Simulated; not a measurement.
# Cu5Sn2, PBE with spin-orbit coupling: a self-consistent calculation at fixed positions

Program: an electronic-structure code (development build), plane waves with its own PAW datasets. The cell is a crystal's, with a point defect. It was generated, and needn't be a real material.

## Input

Lengths are in Å, energies in eV and positions fractional. Keys for the starting density, mixing and convergence are left out.

```yaml
crystal:
  lattice:
    - [5.313614, 0.020661, 0.099656]
    - [0.016258, 4.274168, -0.026406]
    - [0.086042, -0.028974, 4.77228]
  atoms:
    - { symbol: Cu, position: [0.979641, 0.511629, 0.66665], spin: 1, spin_axis: [0.01803, -0.00607, 0.99982] }
    - { symbol: Cu, position: [0.48065, 0.982501, 0.336862], spin: 1, spin_axis: [0.01803, -0.00607, 0.99982] }
    - { symbol: Sn, position: [0.018362, 0.973332, 0.327353] }
    - { symbol: Sn, position: [0.512296, 0.497797, 0.668704] }
    - { symbol: Cu, position: [0.734844, 0.011013, 0.809429], spin: 1, spin_axis: [0.01803, -0.00607, 0.99982] }
    - { symbol: Cu, position: [0.736714, 0.479461, 0.178214], spin: 1, spin_axis: [0.01803, -0.00607, 0.99982] }
    - { symbol: Cu, position: [0.25259, 0.50698, 0.176276], spin: 1, spin_axis: [0.01803, -0.00607, 0.99982] }
kpoints:
  mp_grid: { grid: [4, 4, 4], shift: [0.5, 0.0, 0.5] }
magnetization:
  noncollinear: true
  spin_orbit: true
scf:
  occupations: { method: fermi_dirac }
hamiltonian:
  pseudopotentials: { kind: paw_fr }
  xc: pbe
basis:
  ecutwfc: 420
```

## Result

- Free energy: -45179.2016 eV per cell, -6454.1717 eV per atom (its zero depends on the PAW datasets)
- Energy extrapolated to zero smearing: -45179.1641 eV per cell
- Valence electrons: 123
- k-points at the start of the run: 64
- Spin: spinor wavefunctions, with every site's spin moment under 0.01 μB

Electrons near each atom are the smooth valence density's integral over a sphere (radii in Å: Cu 1.40, Sn 1.40). The spheres may overlap, only waves up to 11 Å⁻¹ are summed, and the values aren't ionic charges.

| Atom | Electrons |
|---|---|
| Cu 1 | 18.69 |
| Cu 2 | 18.78 |
| Sn 3 | 12.49 |
| Sn 4 | 12.54 |
| Cu 5 | 18.71 |
| Cu 6 | 18.75 |
| Cu 7 | 18.69 |

Long-wave Fourier components of the smooth valence density, as its integral over the cell times exp(-iG·r), in electrons:

| h k l | d, Å | Re | Im |
|---|---|---|---|
| 1 0 0 | 5.311 | -3.43 | 16.8 |
| 0 0 1 | 4.769 | -6.59 | -14.5 |
| 0 1 0 | 4.274 | -16.5 | 2.07 |
| 1 0 1 | 3.615 | -20.1 | 16.0 |
| 1 0 -1 | 3.485 | 18.5 | -4.89 |
| 1 1 0 | 3.343 | -8.56 | 11.1 |
| 1 -1 0 | 3.317 | -16.4 | 8.46 |
| 0 1 -1 | 3.203 | -9.37 | -2.99 |
| 0 1 1 | 3.163 | -6.02 | -2.80 |
| 1 -1 1 | 2.766 | -6.11 | 7.02 |
| 1 1 1 | 2.755 | -5.73 | 3.14 |
| 1 1 -1 | 2.720 | 22.4 | 11.7 |
| 1 -1 -1 | 2.682 | 17.4 | 8.78 |
| 2 0 0 | 2.655 | 0.10 | -0.41 |

This state isn't known to be the ground state.
